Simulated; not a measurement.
# O4Br2Cd2Bi2, LDA: a self-consistent calculation at fixed positions

Program: an electronic-structure code (development build), plane waves with its own PAW datasets. The cell is a known structure type with other elements put in, at an estimated volume. It was generated, and needn't be a real material.

## Input

Lengths are in Å, energies in eV and positions fractional. Keys for the starting density, mixing and convergence are left out.

```yaml
crystal:
  lattice:
    - [7.759917, 0.0, 0.0]
    - [0.0, 4.233603, 0.0]
    - [-1.238531, 0.0, 6.071815]
  atoms:
    - { symbol: O, position: [0.864, 0.25, 0.513] }
    - { symbol: O, position: [0.136, 0.75, 0.487] }
    - { symbol: O, position: [0.4, 0.25, 0.555] }
    - { symbol: O, position: [0.6, 0.75, 0.445] }
    - { symbol: Br, position: [0.8182, 0.75, 0.036] }
    - { symbol: Br, position: [0.1818, 0.25, 0.964] }
    - { symbol: Cd, position: [0.9092, 0.75, 0.6637] }
    - { symbol: Cd, position: [0.0908, 0.25, 0.3363] }
    - { symbol: Bi, position: [0.5954, 0.25, 0.3101] }
    - { symbol: Bi, position: [0.4046, 0.75, 0.6899] }
kpoints:
  mp_grid: { grid: [3, 4, 3], shift: [0.5, 0.0, 0.0] }
magnetization:
  spin_polarized: false
scf:
  occupations: { method: fermi_dirac, width: 0.0267 }
  lower_state_search: "off"
hamiltonian:
  pseudopotentials: { kind: paw }
  xc: lda
basis:
  ecutwfc: 420
```

## Result

- Free energy: -48016.8878 eV per cell, -4801.6888 eV per atom (its zero depends on the PAW datasets)
- Energy extrapolated to zero smearing: -48016.8878 eV per cell
- Valence electrons: 108
- k-points at the start of the run: 15
- Spin: not polarised

Electrons near each atom are the smooth valence density's integral over a sphere (radii in Å: O 0.95, Br 1.40, Cd 1.40, Bi 1.40). The spheres may overlap, only waves up to 11 Å⁻¹ are summed, and the values aren't ionic charges.

| Atom | Electrons |
|---|---|
| O 1 | 5.56 |
| O 2 | 5.56 |
| O 3 | 5.59 |
| O 4 | 5.59 |
| Br 5 | 6.09 |
| Br 6 | 6.09 |
| Cd 7 | 18.70 |
| Cd 8 | 18.70 |
| Bi 9 | 12.70 |
| Bi 10 | 12.70 |

Long-wave Fourier components of the smooth valence density, as the integral over the cell of the density times exp(-iG·r), in electrons:

| h k l | d, Å | Re | Im |
|---|---|---|---|
| 1 0 0 | 7.603 | 12.8 | 0.00 |
| 0 0 1 | 6.072 | -38.3 | 0.00 |
| 1 0 -1 | 5.288 | -2.35 | 0.00 |
| 1 0 1 | 4.340 | -3.47 | 0.00 |
| 2 0 0 | 3.802 | 16.2 | 0.00 |
| 1 1 0 | 3.699 | -11.1 | 0.00 |
| 1 -1 0 | 3.699 | 11.1 | 0.00 |
| 2 0 -1 | 3.558 | 26.6 | 0.00 |
| 0 1 1 | 3.473 | -36.1 | 0.00 |
| 0 1 -1 | 3.473 | 36.1 | 0.00 |
| 1 1 -1 | 3.305 | 5.33 | 0.00 |
| 1 -1 -1 | 3.305 | -5.33 | 0.00 |
| 1 0 -2 | 3.036 | -5.53 | 0.00 |
| 0 0 2 | 3.036 | -3.20 | 0.00 |

This state isn't known to be the ground state.
